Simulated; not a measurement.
# BaSm2NiO5, r2SCAN: a self-consistent calculation at fixed positions

Program: an electronic-structure code (development build), plane waves with its own PAW datasets. The cell is strained, with displaced atoms. It was generated, and needn't be a real material.

## Input

Lengths are in Å, energies in eV and positions fractional. Keys for the starting density, mixing and convergence are left out.

```yaml
crystal:
  lattice:
    - [-0.073001, 5.964213, -0.038858]
    - [3.808799, -0.047295, 0.021296]
    - [1.835559, 2.996689, -5.945237]
  atoms:
    - { symbol: Ba, position: [0.993226, 0.999116, 0.009414] }
    - { symbol: Sm, position: [0.700802, 0.177068, 0.601828] }
    - { symbol: Sm, position: [0.296147, 0.792022, 0.408777] }
    - { symbol: Ni, position: [0.503216, 0.498365, 0.99823] }
    - { symbol: O, position: [0.123211, 0.350991, 0.289529] }
    - { symbol: O, position: [0.580412, 0.35102, 0.2963] }
    - { symbol: O, position: [0.87626, 0.643409, 0.708678] }
    - { symbol: O, position: [0.410929, 0.649907, 0.700751] }
    - { symbol: O, position: [0.508043, 0.006872, 0.992761] }
kpoints:
  mp_grid: { grid: [4, 5, 3], shift: [0.0, 0.5, 0.0] }
magnetization:
  spin_polarized: false
scf:
  occupations: { method: fermi_dirac }
  lower_state_search: standard
hamiltonian:
  pseudopotentials: { kind: paw }
  xc: r2scan
basis:
  ecutwfc: 500
```

## Result

- Free energy: -31170.5000 eV per cell, -3463.3889 eV per atom (its zero depends on the PAW datasets)
- Energy extrapolated to zero smearing: -31170.2430 eV per cell
- Valence electrons: 90
- k-points at the start of the run: 31
- Spin: not polarised

Electrons near each atom are the smooth valence density's integral over a sphere (radii in Å: Ba 1.40, Sm 1.40, Ni 1.38, O 0.95). The spheres may overlap, only waves up to 11 Å⁻¹ are summed, and the values aren't ionic charges.

| Atom | Electrons |
|---|---|
| Ba 1 | 7.32 |
| Sm 2 | 13.73 |
| Sm 3 | 13.71 |
| Ni 4 | 17.86 |
| O 5 | 5.64 |
| O 6 | 5.64 |
| O 7 | 5.66 |
| O 8 | 5.65 |
| O 9 | 5.76 |

Long-wave Fourier components of the smooth valence density, as its integral over the cell times exp(-iG·r), in electrons:

| h k l | d, Å | Re | Im |
|---|---|---|---|
| 0 0 1 | 5.936 | 1.52 | 0.68 |
| 1 0 1 | 5.356 | -24.1 | 0.48 |
| 1 0 0 | 5.301 | -24.2 | 0.57 |
| 0 1 0 | 3.637 | -9.95 | 0.25 |
| 0 1 1 | 3.615 | -12.4 | -0.40 |
| 1 0 2 | 3.317 | 1.49 | -1.24 |
| 1 0 -1 | 3.278 | 2.52 | 1.89 |
| 1 -1 0 | 3.245 | -3.38 | 1.39 |
| 1 1 1 | 3.174 | -3.33 | -1.08 |
| 2 0 1 | 2.981 | 20.7 | -1.45 |
| 0 0 2 | 2.968 | 11.9 | -0.31 |
| 1 -1 1 | 2.867 | 24.5 | -2.48 |
| 1 -1 -1 | 2.829 | 25.2 | -0.43 |
| 1 1 0 | 2.802 | 23.9 | 1.80 |

This state isn't known to be the ground state.
